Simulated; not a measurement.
# CaMg2B2, a composed functional: a self-consistent calculation at fixed positions

Program: an electronic-structure code (development build), plane waves with its own PAW datasets. The cell is a known structure type with other elements put in, then strained and with its atoms displaced. It was generated, and needn't be a real material.

## Input

Lengths are in Å, energies in eV and positions fractional. Keys for the starting density, mixing and convergence are left out.

```yaml
crystal:
  lattice:
    - [0.038855, 3.764646, -0.079919]
    - [3.683405, 0.038855, 0.002449]
    - [1.857861, 2.008411, -4.964887]
  atoms:
    - { symbol: Ca, position: [0.90401, 0.936388, 0.043496] }
    - { symbol: Mg, position: [0.734302, 0.253042, 0.484751] }
    - { symbol: Mg, position: [0.249184, 0.753112, 0.498348] }
    - { symbol: B, position: [0.448672, 0.452339, 0.235188] }
    - { symbol: B, position: [0.574601, 0.562532, 0.802422] }
kpoints:
  mp_grid: { grid: [5, 5, 4], shift: [0.0, 0.0, 0.0] }
magnetization:
  spin_polarized: false
scf:
  occupations: { method: tetrahedron }
  lower_state_search: "off"
hamiltonian:
  pseudopotentials: { kind: paw }
  xc: { exchange: { rpw86: 0.32, rpbe: 0.68 }, correlation: lyp }
basis:
  ecutwfc: 420
```

## Result

- Free energy: -5996.8548 eV per cell, -1199.3710 eV per atom (its zero depends on the PAW datasets)
- Valence electrons: 36
- k-points at the start of the run: 51
- Spin: not polarised

Electrons near each atom are the smooth valence density's integral over a sphere (radii in Å: Ca 1.40, Mg 1.40, B 1.15). The spheres may overlap, only waves up to 11 Å⁻¹ are summed, and the values aren't ionic charges.

| Atom | Electrons |
|---|---|
| Ca 1 | 8.82 |
| Mg 2 | 9.64 |
| Mg 3 | 9.63 |
| B 4 | 2.92 |
| B 5 | 2.58 |

Long-wave Fourier components of the smooth valence density, as its integral over the cell times exp(-iG·r), in electrons:

| h k l | d, Å | Re | Im |
|---|---|---|---|
| 0 0 1 | 4.923 | -8.59 | -3.19 |
| 1 0 1 | 3.565 | 5.48 | 2.75 |
| 1 0 0 | 3.465 | 1.13 | 3.81 |
| 0 1 0 | 3.452 | 2.40 | 2.61 |
| 0 1 1 | 3.447 | 3.85 | 1.17 |
| 1 1 1 | 2.659 | -7.87 | 1.65 |
| 1 -1 0 | 2.604 | -6.29 | -0.02 |
| 1 0 2 | 2.527 | 4.71 | -0.47 |
| 0 0 2 | 2.461 | 15.1 | -0.66 |
| 0 1 -1 | 2.453 | 4.58 | 2.77 |
| 0 1 2 | 2.448 | 7.26 | -1.00 |
| 1 0 -1 | 2.422 | 3.50 | 3.41 |
| 1 1 2 | 2.369 | 15.7 | 3.92 |
| 1 -1 1 | 2.332 | 17.2 | 1.16 |

This state isn't known to be the ground state.
